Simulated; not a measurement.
# Sn3Se4F3P, r2SCAN: a self-consistent calculation at fixed positions

Program: an electronic-structure code (development build), plane waves with its own PAW datasets. The cell is a slab in vacuum. It was generated, and needn't be a real material.

## Input

Lengths are in Å, energies in eV and positions fractional. Keys for the starting density, mixing and convergence are left out.

```yaml
crystal:
  lattice:
    - [8.153821, 0.0, 0.0]
    - [-3.463691, -7.384128, 0.0]
    - [0.0, 0.0, 21.21664975]
  atoms:
    - { symbol: Sn, position: [0.02254, 0.664965, 0.40170617] }
    - { symbol: Sn, position: [0.65975, 0.014991, 0.40062876] }
    - { symbol: Sn, position: [0.547816, 0.554111, 0.54925189] }
    - { symbol: Se, position: [0.165597, 0.961517, 0.52760789] }
    - { symbol: Se, position: [0.961482, 0.164397, 0.52958744] }
    - { symbol: Se, position: [0.307479, 0.314789, 0.4794725] }
    - { symbol: F, position: [0.118322, 0.579304, 0.59937124] }
    - { symbol: F, position: [0.67486, 0.338012, 0.56953352] }
    - { symbol: F, position: [0.739537, 0.611297, 0.44470605] }
    - { symbol: Se, position: [0.036069, 0.026562, 0.40610343] }
    - { symbol: P, position: [0.109081, 0.110154, 0.48524663] }
kpoints:
  mp_grid: { grid: [3, 3, 1], shift: [0.0, 0.0, 0.0] }
magnetization:
  spin_polarized: false
scf:
  occupations: { method: cold, width: 0.1903 }
  lower_state_search: "off"
hamiltonian:
  pseudopotentials: { kind: paw }
  xc: r2scan
efield:
  axis: 3
  dipole_correction: true
basis:
  ecutwfc: 500
```

## Result

- Free energy: -43196.6862 eV per cell, -3926.9715 eV per atom (its zero depends on the PAW datasets)
- Energy extrapolated to zero smearing: -43196.7086 eV per cell
- Valence electrons: 132
- k-points at the start of the run: 5
- Spin: not polarised

Electrons near each atom are the smooth valence density's integral over a sphere (radii in Å: Sn 1.40, Se 1.40, F 0.96, P 1.39). The spheres may overlap, only waves up to 11 Å⁻¹ are summed, and the values aren't ionic charges.

| Atom | Electrons |
|---|---|
| Sn 1 | 11.83 |
| Sn 2 | 11.87 |
| Sn 3 | 11.85 |
| Se 4 | 15.69 |
| Se 5 | 15.65 |
| Se 6 | 15.81 |
| F 7 | 6.53 |
| F 8 | 6.59 |
| F 9 | 6.64 |
| Se 10 | 15.65 |
| P 11 | 10.25 |

Long-wave Fourier components of the smooth valence density, as its integral over the cell times exp(-iG·r), in electrons:

| h k l | d, Å | Re | Im |
|---|---|---|---|
| 0 0 1 | 21.217 | -119 | -12.5 |
| 0 0 2 | 10.608 | 85.3 | 17.8 |
| 0 1 0 | 7.384 | 13.4 | -12.7 |
| 1 0 0 | 7.382 | 29.8 | -8.54 |
| 0 0 3 | 7.072 | -43.3 | -12.5 |
| 0 1 1 | 6.974 | -7.19 | 0.01 |
| 0 1 -1 | 6.974 | -16.2 | 28.2 |
| 1 0 1 | 6.972 | -21.6 | 1.05 |
| 1 0 -1 | 6.972 | -29.8 | 18.0 |
| 1 -1 0 | 6.883 | 33.1 | -8.74 |
| 1 -1 1 | 6.547 | -34.3 | 4.24 |
| 1 -1 -1 | 6.547 | -32.9 | 12.1 |
| 0 1 2 | 6.061 | -0.10 | 4.31 |
| 0 1 -2 | 6.061 | 14.9 | -39.2 |

This state isn't known to be the ground state.
